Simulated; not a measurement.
# BaGd2NiO5, PBE +U: a self-consistent calculation at fixed positions

Program: an electronic-structure code (development build), plane waves with its own PAW datasets. The cell is a known structure type with other elements put in, at an estimated volume. It was generated, and needn't be a real material.

## Input

Lengths are in Å, energies in eV and positions fractional. Keys for the starting density, mixing and convergence are left out.

```yaml
crystal:
  lattice:
    - [0.0, 5.78123302, 0.0]
    - [3.7193257, 0.0, 0.0]
    - [1.85966334, 2.89061701, -5.73190551]
  atoms:
    - { symbol: Ba, position: [0.0, 0.0, 0.0] }
    - { symbol: Gd, position: [0.7033, 0.2033, 0.5934] }
    - { symbol: Gd, position: [0.2967, 0.7967, 0.4066] }
    - { symbol: Ni, position: [0.5, 0.5, 0.0] }
    - { symbol: O, position: [0.5, 0.0, 0.0] }
    - { symbol: O, position: [0.109, 0.351, 0.298] }
    - { symbol: O, position: [0.593, 0.351, 0.298] }
    - { symbol: O, position: [0.891, 0.649, 0.702] }
    - { symbol: O, position: [0.407, 0.649, 0.702] }
kpoints:
  mp_grid: { grid: [4, 5, 3], shift: [0.0, 0.5, 0.0] }
magnetization:
  spin_polarized: false
scf:
  occupations: { method: fermi_dirac }
hamiltonian:
  pseudopotentials: { kind: paw }
  xc: pbe
  hubbard:
    projectors: all-electron-ortho-atomic
    sites: [{ species: Gd, l: f, u: 7.58, j: 0.63 }]
basis:
  ecutwfc: 420
```

## Result

- Free energy: -33283.4170 eV per cell, -3698.1574 eV per atom (its zero depends on the PAW datasets)
- Energy extrapolated to zero smearing: -33283.2666 eV per cell
- Valence electrons: 94
- k-points at the start of the run: 31 (the crystal's symmetry wasn't imposed)
- Spin: not polarised

Electrons near each atom are the smooth valence density's integral over a sphere (radii in Å: Ba 1.40, Gd 1.40, Ni 1.38, O 0.95). The spheres may overlap, only waves up to 11 Å⁻¹ are summed, and the values aren't ionic charges.

| Atom | Electrons |
|---|---|
| Ba 1 | 7.36 |
| Gd 2 | 16.05 |
| Gd 3 | 16.05 |
| Ni 4 | 18.06 |
| O 5 | 5.77 |
| O 6 | 5.65 |
| O 7 | 5.65 |
| O 8 | 5.65 |
| O 9 | 5.65 |

Eigenvalues of the Hubbard occupation matrices (for one spin):

- Gd 2 4f: 0.01 0.01 0.01 0.68 1.00 1.00 1.00
- Gd 3 4f: 0.01 0.01 0.01 0.68 1.00 1.00 1.00

Long-wave Fourier components of the smooth valence density, as its integral over the cell times exp(-iG·r), in electrons:

| h k l | d, Å | Re | Im |
|---|---|---|---|
| 0 0 1 | 5.732 | -2.64 | 0.00 |
| 1 0 1 | 5.162 | -24.1 | 0.00 |
| 1 0 0 | 5.162 | -24.1 | 0.00 |
| 0 1 1 | 3.538 | -9.92 | 0.00 |
| 0 1 0 | 3.538 | -9.92 | 0.00 |
| 1 0 2 | 3.188 | 3.36 | 0.00 |
| 1 0 -1 | 3.188 | 3.36 | 0.00 |
| 1 -1 0 | 3.128 | -8.26 | 0.00 |
| 1 1 1 | 3.128 | -8.26 | 0.00 |
| 2 0 1 | 2.891 | 23.6 | 0.00 |
| 0 0 2 | 2.866 | 14.0 | 0.00 |
| 1 1 2 | 2.746 | 27.6 | 0.00 |
| 1 -1 -1 | 2.746 | 27.6 | 0.00 |
| 1 -1 1 | 2.746 | 27.6 | 0.00 |

This state isn't known to be the ground state.
